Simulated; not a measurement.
# Mg2Mn4O8, r2SCAN: a self-consistent calculation at fixed positions

Program: an electronic-structure code (development build), plane waves with its own PAW datasets. The cell is disordered. It was generated, and needn't be a real material.

## Input

Lengths are in Å, energies in eV and positions fractional. Keys for the starting density, mixing and convergence are left out.

```yaml
crystal:
  lattice:
    - [5.84641, 0.439127, -0.653692]
    - [1.03577, 5.508651, -0.731575]
    - [-0.361855, -0.513289, 5.243123]
  atoms:
    - { symbol: Mg, position: [0.304428, 0.618139, 0.709632] }
    - { symbol: Mg, position: [0.572297, 0.473141, 0.195926] }
    - { symbol: Mn, position: [0.724709, 0.773953, 0.654524] }
    - { symbol: Mn, position: [0.733868, 0.286736, 0.655456] }
    - { symbol: Mn, position: [0.084231, 0.135858, 0.300136] }
    - { symbol: Mn, position: [0.337138, 0.146708, 0.794419] }
    - { symbol: O, position: [0.555613, 0.809357, 0.016481] }
    - { symbol: O, position: [0.834231, 0.575799, 0.99769] }
    - { symbol: O, position: [0.176863, 0.425795, 0.134432] }
    - { symbol: O, position: [0.660045, 0.979066, 0.319039] }
    - { symbol: O, position: [0.219521, 0.723275, 0.305227] }
    - { symbol: O, position: [0.017623, 0.937262, 0.593471] }
    - { symbol: O, position: [0.767499, 0.091846, 0.9946] }
    - { symbol: O, position: [0.9198, 0.731656, 0.313663] }
kpoints:
  mp_grid: { grid: [3, 4, 4], shift: [0.5, 0.0, 0.0] }
magnetization:
  spin_polarized: false
scf:
  occupations: { method: fermi_dirac }
  lower_state_search: "off"
hamiltonian:
  pseudopotentials: { kind: paw }
  xc: r2scan
basis:
  ecutwfc: 500
```

## Result

- Free energy: -23986.4697 eV per cell, -1713.3193 eV per atom (its zero depends on the PAW datasets)
- Energy extrapolated to zero smearing: -23986.1721 eV per cell
- Valence electrons: 128
- k-points at the start of the run: 26
- Spin: not polarised

Electrons near each atom are the smooth valence density's integral over a sphere (radii in Å: Mg 1.40, Mn 1.40, O 0.95). The spheres may overlap, only waves up to 11 Å⁻¹ are summed, and the values aren't ionic charges.

| Atom | Electrons |
|---|---|
| Mg 1 | 8.98 |
| Mg 2 | 9.04 |
| Mn 3 | 14.26 |
| Mn 4 | 14.23 |
| Mn 5 | 13.96 |
| Mn 6 | 14.04 |
| O 7 | 5.50 |
| O 8 | 5.47 |
| O 9 | 5.47 |
| O 10 | 5.43 |
| O 11 | 5.51 |
| O 12 | 5.56 |
| O 13 | 5.52 |
| O 14 | 5.43 |

Long-wave Fourier components of the smooth valence density, as its integral over the cell times exp(-iG·r), in electrons:

| h k l | d, Å | Re | Im |
|---|---|---|---|
| 1 0 0 | 5.634 | -0.84 | 12.3 |
| 0 1 0 | 5.339 | 6.32 | -0.25 |
| 0 0 1 | 5.088 | -5.29 | 5.63 |
| 1 1 0 | 4.431 | -0.02 | -1.75 |
| 0 1 -1 | 4.109 | -9.53 | -7.61 |
| 1 0 -1 | 4.047 | -3.12 | 11.4 |
| 1 1 -1 | 3.892 | -8.63 | 4.01 |
| 1 0 1 | 3.553 | -15.7 | -17.6 |
| 1 -1 0 | 3.487 | 14.7 | 2.07 |
| 0 1 1 | 3.368 | -5.71 | -1.43 |
| 1 1 1 | 2.973 | -15.4 | -8.21 |
| 1 -1 1 | 2.943 | 3.64 | -5.11 |
| 2 0 0 | 2.817 | -24.7 | -10.1 |
| 1 -1 -1 | 2.814 | -9.94 | 8.91 |

This state isn't known to be the ground state.
